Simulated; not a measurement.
# Ce2Ru4, PBE: a self-consistent calculation at fixed positions

Program: an electronic-structure code (development build), plane waves with its own PAW datasets. The cell matches entry 1541239 of the Crystallography Open Database, at 1.025 times its volume per atom.

## Input

Lengths are in Å, energies in eV and positions fractional. Keys for the starting density, mixing and convergence are left out.

```yaml
crystal:
  lattice:
    - [0.0, 3.83291237, 3.83291237]
    - [3.83291237, 0.0, 3.83291237]
    - [3.83291237, 3.83291237, 0.0]
  atoms:
    - { symbol: Ce, position: [0.0, 0.0, 0.0] }
    - { symbol: Ce, position: [0.25, 0.25, 0.25] }
    - { symbol: Ru, position: [0.625, 0.625, 0.625] }
    - { symbol: Ru, position: [0.125, 0.625, 0.625] }
    - { symbol: Ru, position: [0.625, 0.625, 0.125] }
    - { symbol: Ru, position: [0.625, 0.125, 0.625] }
kpoints:
  mp_grid: { grid: [4, 4, 4], shift: [0.0, 0.0, 0.0] }
magnetization:
  spin_polarized: true
scf:
  occupations: { method: fermi_dirac, width: 0.0879 }
hamiltonian:
  pseudopotentials: { kind: paw }
  xc: pbe
basis:
  ecutwfc: 420
```

## Result

- Free energy: -36667.4696 eV per cell, -6111.2449 eV per atom (its zero depends on the PAW datasets)
- Energy extrapolated to zero smearing: -36667.3442 eV per cell
- Valence electrons: 88
- k-points at the start of the run: 8
- Spin: collinear, with every site's spin moment under 0.01 μB

Electrons near each atom are the smooth valence density's integral over a sphere (radii in Å: Ce 1.40, Ru 1.40). The spheres may overlap, only waves up to 11 Å⁻¹ are summed, and the values aren't ionic charges.

| Atom | Electrons |
|---|---|
| Ce 1 | 9.45 |
| Ce 2 | 9.45 |
| Ru 3 | 15.17 |
| Ru 4 | 15.17 |
| Ru 5 | 15.17 |
| Ru 6 | 15.17 |

Long-wave Fourier components of the smooth valence density, as its integral over the cell times exp(-iG·r), in electrons:

| h k l | d, Å | Re | Im |
|---|---|---|---|
| 0 0 1 | 4.426 | -10.3 | 10.3 |
| 0 1 0 | 4.426 | -10.3 | 10.3 |
| 1 0 0 | 4.426 | -10.3 | 10.3 |
| 1 1 1 | 4.426 | -10.3 | -10.3 |
| 0 1 -1 | 2.710 | 7.36 | 0.00 |
| 1 0 -1 | 2.710 | 7.36 | 0.00 |
| 1 1 2 | 2.710 | 7.36 | 0.00 |
| 1 2 1 | 2.710 | 7.36 | 0.00 |
| 1 -1 0 | 2.710 | 7.36 | 0.00 |
| 2 1 1 | 2.710 | 7.36 | 0.00 |
| 0 1 2 | 2.311 | 12.7 | 12.7 |
| 0 2 1 | 2.311 | 12.7 | 12.7 |
| 1 0 2 | 2.311 | 12.7 | 12.7 |
| 1 1 -1 | 2.311 | 12.7 | -12.7 |

This state isn't known to be the ground state. An open f shell has many self-consistent states, and a run often ends in a higher one.
